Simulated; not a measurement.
# Ba2Pd2S4, r2SCAN: a self-consistent calculation at fixed positions

Program: an electronic-structure code (development build), plane waves with its own PAW datasets. The cell is a known structure type with other elements put in, at an estimated volume. It was generated, and needn't be a real material.

## Input

Lengths are in Å, energies in eV and positions fractional. Keys for the starting density, mixing and convergence are left out.

```yaml
crystal:
  lattice:
    - [4.248023, 0.0, 0.0]
    - [0.0, 4.780247, 0.0]
    - [0.0, 0.0, 9.415025]
  atoms:
    - { symbol: Ba, position: [0.25, 0.75, 0.32245] }
    - { symbol: Ba, position: [0.75, 0.25, 0.67755] }
    - { symbol: Pd, position: [0.75, 0.25, 0.0906] }
    - { symbol: Pd, position: [0.25, 0.75, 0.9094] }
    - { symbol: S, position: [0.75, 0.75, 0.0557] }
    - { symbol: S, position: [0.25, 0.25, 0.9443] }
    - { symbol: S, position: [0.75, 0.25, 0.3473] }
    - { symbol: S, position: [0.25, 0.75, 0.6527] }
kpoints:
  mp_grid: { grid: [4, 4, 2], shift: [0.0, 0.5, 0.0] }
magnetization:
  spin_polarized: false
scf:
  occupations: { method: cold, width: 0.0174 }
  lower_state_search: "off"
hamiltonian:
  pseudopotentials: { kind: paw }
  xc: r2scan
basis:
  ecutwfc: 500
```

## Result

- Free energy: -29533.9866 eV per cell, -3691.7483 eV per atom (its zero depends on the PAW datasets)
- Energy extrapolated to zero smearing: -29533.9863 eV per cell
- Valence electrons: 80
- k-points at the start of the run: 12
- Spin: not polarised

Electrons near each atom are the smooth valence density's integral over a sphere (radii in Å: Ba 1.40, Pd 1.40, S 1.32). The spheres may overlap, only waves up to 11 Å⁻¹ are summed, and the values aren't ionic charges.

| Atom | Electrons |
|---|---|
| Ba 1 | 7.35 |
| Ba 2 | 7.35 |
| Pd 3 | 17.35 |
| Pd 4 | 17.35 |
| S 5 | 5.40 |
| S 6 | 5.40 |
| S 7 | 5.38 |
| S 8 | 5.38 |

Long-wave Fourier components of the smooth valence density, as the integral over the cell of the density times exp(-iG·r), in electrons:

| h k l | d, Å | Re | Im |
|---|---|---|---|
| 0 0 1 | 9.415 | 25.1 | 0.00 |
| 0 0 2 | 4.707 | 8.52 | 0.00 |
| 0 1 1 | 4.262 | -9.52 | 0.00 |
| 0 1 -1 | 4.262 | 9.52 | 0.00 |
| 1 0 1 | 3.872 | 14.5 | 0.00 |
| 1 0 -1 | 3.872 | -14.5 | 0.00 |
| 0 1 2 | 3.354 | -19.3 | 0.00 |
| 0 1 -2 | 3.354 | 19.3 | 0.00 |
| 1 1 0 | 3.175 | 31.9 | 0.00 |
| 1 -1 0 | 3.175 | -31.9 | 0.00 |
| 1 0 2 | 3.154 | 25.9 | 0.00 |
| 1 0 -2 | 3.154 | -25.9 | 0.00 |
| 0 0 3 | 3.138 | 12.3 | 0.00 |
| 1 1 1 | 3.009 | 8.58 | 0.00 |

This state isn't known to be the ground state.
